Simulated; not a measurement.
# O8Zn4Sr4, r2SCAN: a self-consistent calculation at fixed positions

Program: an electronic-structure code (development build), plane waves with its own PAW datasets. The cell is strained, with displaced atoms. It was generated, and needn't be a real material.

## Input

Lengths are in Å, energies in eV and positions fractional. Keys for the starting density, mixing and convergence are left out.

```yaml
crystal:
  lattice:
    - [3.393223, -0.000838, 0.005797]
    - [-0.00146, 5.936628, 0.009371]
    - [0.019674, 0.018245, 11.554175]
  atoms:
    - { symbol: O, position: [0.250104, 0.249962, 0.46244] }
    - { symbol: O, position: [0.746663, 0.255679, 0.964438] }
    - { symbol: O, position: [0.734528, 0.751378, 0.537588] }
    - { symbol: O, position: [0.25437, 0.751025, 0.039563] }
    - { symbol: Zn, position: [0.245029, 0.799988, 0.632005] }
    - { symbol: Zn, position: [0.747125, 0.705252, 0.1303] }
    - { symbol: Zn, position: [0.743925, 0.201604, 0.369548] }
    - { symbol: Zn, position: [0.253755, 0.301361, 0.871245] }
    - { symbol: O, position: [0.249211, 0.048276, 0.744867] }
    - { symbol: O, position: [0.746557, 0.449941, 0.245437] }
    - { symbol: O, position: [0.749294, 0.961535, 0.256223] }
    - { symbol: O, position: [0.251596, 0.541866, 0.754848] }
    - { symbol: Sr, position: [0.258761, 0.186428, 0.129101] }
    - { symbol: Sr, position: [0.76723, 0.310877, 0.632406] }
    - { symbol: Sr, position: [0.747406, 0.805282, 0.869849] }
    - { symbol: Sr, position: [0.244437, 0.693073, 0.366926] }
kpoints:
  mp_grid: { grid: [5, 3, 2], shift: [0.5, 0.0, 0.0] }
magnetization:
  spin_polarized: false
scf:
  occupations: { method: gaussian, width: 0.0269 }
  lower_state_search: "off"
hamiltonian:
  pseudopotentials: { kind: paw }
  xc: r2scan
basis:
  ecutwfc: 500
```

## Result

- Free energy: -32087.7609 eV per cell, -2005.4851 eV per atom (its zero depends on the PAW datasets)
- Energy extrapolated to zero smearing: -32087.7609 eV per cell
- Valence electrons: 136
- k-points at the start of the run: 16
- Spin: not polarised

Electrons near each atom are the smooth valence density's integral over a sphere (radii in Å: O 0.95, Zn 1.40, Sr 1.40). The spheres may overlap, only waves up to 11 Å⁻¹ are summed, and the values aren't ionic charges.

| Atom | Electrons |
|---|---|
| O 1 | 5.65 |
| O 2 | 5.65 |
| O 3 | 5.64 |
| O 4 | 5.66 |
| Zn 5 | 11.60 |
| Zn 6 | 11.59 |
| Zn 7 | 11.69 |
| Zn 8 | 11.63 |
| O 9 | 5.69 |
| O 10 | 5.69 |
| O 11 | 5.70 |
| O 12 | 5.70 |
| Sr 13 | 8.07 |
| Sr 14 | 8.06 |
| Sr 15 | 8.05 |
| Sr 16 | 8.05 |

Long-wave Fourier components of the smooth valence density, as the integral over the cell of the density times exp(-iG·r), in electrons:

| h k l | d, Å | Re | Im |
|---|---|---|---|
| 0 0 1 | 11.554 | 0.35 | -0.14 |
| 0 1 0 | 5.937 | 0.12 | -0.34 |
| 0 0 2 | 5.777 | -7.76 | -0.16 |
| 0 1 1 | 5.287 | -2.28 | -0.65 |
| 0 1 -1 | 5.274 | -2.08 | 0.88 |
| 0 1 2 | 4.147 | 22.4 | -0.75 |
| 0 1 -2 | 4.134 | -22.6 | 0.65 |
| 0 0 3 | 3.851 | 0.99 | -0.34 |
| 1 0 0 | 3.393 | -0.93 | -0.05 |
| 1 0 1 | 3.259 | 24.7 | 0.70 |
| 1 0 -1 | 3.253 | -26.1 | -0.97 |
| 0 1 3 | 3.236 | 4.10 | -0.92 |
| 0 1 -3 | 3.226 | 3.82 | 0.15 |
| 0 2 0 | 2.968 | -43.6 | 0.90 |

This state isn't known to be the ground state.
